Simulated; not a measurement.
# As4Ga2Zn2, r2SCAN: a self-consistent calculation at fixed positions

Program: an electronic-structure code (development build), plane waves with its own PAW datasets. The cell is a known structure type with other elements put in, at an estimated volume. It was generated, and needn't be a real material.

## Input

Lengths are in Å, energies in eV and positions fractional. Keys for the starting density, mixing and convergence are left out.

```yaml
crystal:
  lattice:
    - [0.0, 5.763839, 0.0]
    - [5.763839, 0.0, 0.0]
    - [2.88192, 2.88192, -5.667267]
  atoms:
    - { symbol: As, position: [0.375, 0.389, 0.75] }
    - { symbol: As, position: [0.611, 0.125, 0.25] }
    - { symbol: As, position: [0.875, 0.861, 0.75] }
    - { symbol: As, position: [0.139, 0.625, 0.25] }
    - { symbol: Ga, position: [0.5, 0.5, 0.0] }
    - { symbol: Ga, position: [0.25, 0.75, 0.5] }
    - { symbol: Zn, position: [0.0, 0.0, 0.0] }
    - { symbol: Zn, position: [0.75, 0.25, 0.5] }
kpoints:
  mp_grid: { grid: [4, 4, 3], shift: [0.0, 0.0, 0.0] }
magnetization:
  spin_polarized: false
scf:
  occupations: { method: gaussian, width: 0.2552 }
  lower_state_search: "off"
hamiltonian:
  pseudopotentials: { kind: paw }
  xc: r2scan
basis:
  ecutwfc: 500
```

## Result

- Free energy: -33691.8362 eV per cell, -4211.4795 eV per atom (its zero depends on the PAW datasets)
- Energy extrapolated to zero smearing: -33691.7499 eV per cell
- Valence electrons: 110
- k-points at the start of the run: 17
- Spin: not polarised

Electrons near each atom are the smooth valence density's integral over a sphere (radii in Å: As 1.40, Ga 1.40, Zn 1.40). The spheres may overlap, only waves up to 11 Å⁻¹ are summed, and the values aren't ionic charges.

| Atom | Electrons |
|---|---|
| As 1 | 14.11 |
| As 2 | 14.11 |
| As 3 | 14.11 |
| As 4 | 14.11 |
| Ga 5 | 12.18 |
| Ga 6 | 12.18 |
| Zn 7 | 11.22 |
| Zn 8 | 11.22 |

Long-wave Fourier components of the smooth valence density, as its integral over the cell times exp(-iG·r), in electrons:

| h k l | d, Å | Re | Im |
|---|---|---|---|
| 0 1 0 | 5.138 | -2.39 | 2.39 |
| 1 0 0 | 5.138 | -2.39 | -2.39 |
| 0 1 1 | 5.138 | -2.39 | -2.39 |
| 1 0 1 | 5.138 | -2.39 | 2.39 |
| 1 1 0 | 3.309 | 36.7 | 42.6 |
| 1 -1 1 | 3.309 | 36.7 | 42.6 |
| 1 -1 -1 | 3.309 | 36.7 | -42.6 |
| 1 1 2 | 3.309 | 36.7 | -42.6 |
| 0 1 -1 | 3.160 | 0.65 | 0.65 |
| 1 0 -1 | 3.160 | 0.65 | -0.65 |
| 0 1 2 | 3.160 | 0.65 | -0.65 |
| 1 0 2 | 3.160 | 0.65 | 0.65 |
| 0 2 1 | 2.882 | -4.64 | 0.00 |
| 2 0 1 | 2.882 | -4.64 | 0.00 |

This state isn't known to be the ground state.
